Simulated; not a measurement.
# BiAgCs2Br6, a composed functional: a self-consistent calculation at fixed positions

Program: an electronic-structure code (development build), plane waves with its own PAW datasets. The cell is strained, with displaced atoms. It was generated, and needn't be a real material.

## Input

Lengths are in Å, energies in eV and positions fractional. Keys for the starting density, mixing and convergence are left out.

```yaml
crystal:
  lattice:
    - [-0.039194, 5.559393, 5.582268]
    - [5.594679, -0.039573, 5.582647]
    - [5.595484, 5.560577, -0.040378]
  atoms:
    - { symbol: Bi, position: [0.997842, 0.001241, 0.01175] }
    - { symbol: Ag, position: [0.499786, 0.511061, 0.498314] }
    - { symbol: Cs, position: [0.252347, 0.247269, 0.246998] }
    - { symbol: Cs, position: [0.755486, 0.750604, 0.739906] }
    - { symbol: Br, position: [0.247006, 0.746291, 0.257016] }
    - { symbol: Br, position: [0.247558, 0.760234, 0.741753] }
    - { symbol: Br, position: [0.751809, 0.243237, 0.757279] }
    - { symbol: Br, position: [0.745795, 0.252018, 0.24843] }
    - { symbol: Br, position: [0.252384, 0.248537, 0.751614] }
    - { symbol: Br, position: [0.753963, 0.751686, 0.247323] }
kpoints:
  mp_grid: { grid: [2, 2, 2], shift: [0, 0, 0] }
magnetization:
  spin_polarized: false
scf:
  occupations: { method: fermi_dirac }
hamiltonian:
  pseudopotentials: { kind: paw }
  xc: { preset: r2scan0, exx: 0.209 }
basis:
  ecutwfc: 500
```

## Result

The hybrid ran on the mesh above. Its free energy and density were then corrected to a 3×3×3 mesh, by adding the change that an r2SCAN run showed between the two meshes.

- Free energy: -48152.2902 eV per cell, -4815.2290 eV per atom (its zero depends on the PAW datasets)
- Valence electrons: 94
- k-points at the start of the run: 8
- Spin: not polarised

Electrons near each atom are the smooth valence density's integral over a sphere (radii in Å: Bi 1.40, Ag 1.40, Cs 1.40, Br 1.40). The spheres may overlap, only waves up to 11 Å⁻¹ are summed, and the values aren't ionic charges.

| Atom | Electrons |
|---|---|
| Bi 1 | 12.61 |
| Ag 2 | 17.91 |
| Cs 3 | 6.67 |
| Cs 4 | 6.67 |
| Br 5 | 6.14 |
| Br 6 | 6.12 |
| Br 7 | 6.12 |
| Br 8 | 6.13 |
| Br 9 | 6.12 |
| Br 10 | 6.14 |

Long-wave Fourier components of the smooth valence density, as its integral over the cell times exp(-iG·r), in electrons:

| h k l | d, Å | Re | Im |
|---|---|---|---|
| 0 0 1 | 6.481 | -5.04 | -1.05 |
| 0 1 0 | 6.480 | -3.91 | 1.09 |
| 1 0 0 | 6.479 | -4.32 | 0.11 |
| 1 1 1 | 6.419 | -4.39 | 0.18 |
| 0 1 1 | 5.614 | 27.0 | -2.57 |
| 1 1 0 | 5.602 | 27.0 | -0.40 |
| 1 0 1 | 5.580 | 27.0 | 0.12 |
| 1 0 -1 | 3.980 | 25.2 | 0.82 |
| 1 -1 0 | 3.971 | 25.2 | 0.55 |
| 0 1 -1 | 3.968 | 25.1 | -2.08 |
| 1 2 1 | 3.952 | 25.0 | -1.78 |
| 1 1 2 | 3.944 | 25.0 | -1.54 |
| 2 1 1 | 3.939 | 25.1 | -0.74 |
| 1 -1 -1 | 3.394 | -4.89 | 0.01 |

This state isn't known to be the ground state.
